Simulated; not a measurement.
# H4Hf2N2, a composed functional: a self-consistent calculation at fixed positions

Program: an electronic-structure code (development build), plane waves with its own PAW datasets. The cell is a known structure type with other elements put in, then strained and with its atoms displaced. It was generated, and needn't be a real material.

## Input

Lengths are in Å, energies in eV and positions fractional. Keys for the starting density, mixing and convergence are left out.

```yaml
crystal:
  lattice:
    - [4.123355, 0.00808, 0.001094]
    - [0.006878, 3.501506, 0.012093]
    - [-0.563952, 0.01807, 5.503062]
  atoms:
    - { symbol: H, position: [0.289517, 0.044541, 0.87978] }
    - { symbol: H, position: [0.708373, 0.537967, 0.121476] }
    - { symbol: H, position: [0.705329, 0.957646, 0.12015] }
    - { symbol: H, position: [0.285281, 0.461628, 0.88012] }
    - { symbol: Hf, position: [0.227762, 0.245042, 0.295462] }
    - { symbol: Hf, position: [0.772176, 0.749257, 0.704733] }
    - { symbol: "N", position: [0.287471, 0.251126, 0.776021] }
    - { symbol: "N", position: [0.710918, 0.752253, 0.21952] }
kpoints:
  mp_grid: { grid: [3, 3, 2], shift: [0, 0, 0] }
magnetization:
  spin_polarized: false
scf:
  occupations: { method: fermi_dirac }
hamiltonian:
  pseudopotentials: { kind: paw }
  xc:
    exchange: pbe
    correlation: pbe
    exx: { coeff: 0.158, omega: 0.11 }
basis:
  ecutwfc: 420
```

## Result

The hybrid ran on the mesh above. Its free energy and density were then corrected to a 5×5×3 mesh, by adding the change that a PBE run showed between the two meshes.

- Free energy: -32269.0511 eV per cell, -4033.6314 eV per atom (its zero depends on the PAW datasets)
- Valence electrons: 66
- k-points at the start of the run: 10
- Spin: not polarised

Electrons near each atom are the smooth valence density's integral over a sphere (radii in Å: H 0.66, Hf 1.40, N 1.02). The spheres may overlap, only waves up to 11 Å⁻¹ are summed, and the values aren't ionic charges.

| Atom | Electrons |
|---|---|
| H 1 | 1.20 |
| H 2 | 1.18 |
| H 3 | 1.24 |
| H 4 | 1.16 |
| Hf 5 | 23.67 |
| Hf 6 | 23.67 |
| N 7 | 5.41 |
| N 8 | 5.44 |

Long-wave Fourier components of the smooth valence density, as its integral over the cell times exp(-iG·r), in electrons:

| h k l | d, Å | Re | Im |
|---|---|---|---|
| 0 0 1 | 5.503 | -8.86 | 0.02 |
| 1 0 0 | 4.102 | 3.08 | -0.02 |
| 0 1 0 | 3.501 | 0.52 | 0.01 |
| 1 0 -1 | 3.462 | 24.7 | 0.05 |
| 1 0 1 | 3.139 | -27.6 | 0.16 |
| 0 1 1 | 2.963 | -25.7 | -0.55 |
| 0 1 -1 | 2.945 | 25.3 | 0.77 |
| 0 0 2 | 2.752 | -33.1 | -0.13 |
| 1 1 0 | 2.669 | -37.9 | -0.54 |
| 1 -1 0 | 2.657 | 37.8 | -0.45 |
| 1 -1 -1 | 2.462 | -12.0 | 0.22 |
| 1 1 -1 | 2.461 | 12.6 | 0.23 |
| 1 0 -2 | 2.401 | -21.5 | -0.06 |
| 1 1 1 | 2.346 | 1.03 | 0.05 |

This state isn't known to be the ground state.
